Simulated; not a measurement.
# Bi2Se4Sn, PBE: a self-consistent calculation at fixed positions

Program: an electronic-structure code (development build), plane waves with its own PAW datasets. The cell is a known structure type with other elements put in, then strained and with its atoms displaced. It was generated, and needn't be a real material.

## Input

Lengths are in Å, energies in eV and positions fractional. Keys for the starting density, mixing and convergence are left out.

```yaml
crystal:
  lattice:
    - [0.008047, 5.778819, -0.019305]
    - [5.763821, 0.008047, -0.005916]
    - [2.891851, 2.912743, -5.807588]
  atoms:
    - { symbol: Bi, position: [0.486882, 0.489686, 0.004288] }
    - { symbol: Bi, position: [0.244971, 0.752871, 0.494794] }
    - { symbol: Se, position: [0.877679, 0.315723, 0.759441] }
    - { symbol: Se, position: [0.672003, 0.640908, 0.241041] }
    - { symbol: Se, position: [0.346653, 0.898219, 0.780663] }
    - { symbol: Se, position: [0.12976, 0.149071, 0.194878] }
    - { symbol: Sn, position: [0.723279, 0.246459, 0.506322] }
kpoints:
  mp_grid: { grid: [4, 4, 3], shift: [0.0, 0.0, 0.0] }
magnetization:
  spin_polarized: false
scf:
  occupations: { method: fermi_dirac, width: 0.0463 }
  lower_state_search: "off"
hamiltonian:
  pseudopotentials: { kind: paw }
  xc: pbe
basis:
  ecutwfc: 420
```

## Result

- Free energy: -52690.8002 eV per cell, -7527.2572 eV per atom (its zero depends on the PAW datasets)
- Energy extrapolated to zero smearing: -52690.7884 eV per cell
- Valence electrons: 108
- k-points at the start of the run: 26
- Spin: not polarised

Electrons near each atom are the smooth valence density's integral over a sphere (radii in Å: Bi 1.40, Se 1.40, Sn 1.40). The spheres may overlap, only waves up to 11 Å⁻¹ are summed, and the values aren't ionic charges.

| Atom | Electrons |
|---|---|
| Bi 1 | 13.06 |
| Bi 2 | 12.86 |
| Se 3 | 15.15 |
| Se 4 | 15.19 |
| Se 5 | 15.19 |
| Se 6 | 15.25 |
| Sn 7 | 12.52 |

Long-wave Fourier components of the smooth valence density, as the integral over the cell of the density times exp(-iG·r), in electrons:

| h k l | d, Å | Re | Im |
|---|---|---|---|
| 0 0 1 | 5.795 | -2.45 | 0.32 |
| 1 0 1 | 5.185 | -4.73 | -4.76 |
| 0 1 1 | 5.165 | -2.37 | 3.20 |
| 1 0 0 | 5.158 | -8.03 | -1.12 |
| 0 1 0 | 5.157 | -6.12 | -5.21 |
| 1 1 1 | 4.087 | -9.79 | 3.10 |
| 1 -1 0 | 4.075 | -8.63 | -1.92 |
| 1 1 2 | 3.349 | 25.1 | 46.1 |
| 1 -1 1 | 3.339 | 26.4 | -42.4 |
| 1 1 0 | 3.330 | 23.8 | -41.7 |
| 1 -1 -1 | 3.328 | 29.6 | 45.8 |
| 1 0 2 | 3.222 | -12.8 | -8.75 |
| 0 1 2 | 3.212 | -17.4 | 1.49 |
| 0 1 -1 | 3.206 | -9.83 | -7.82 |

This state isn't known to be the ground state.
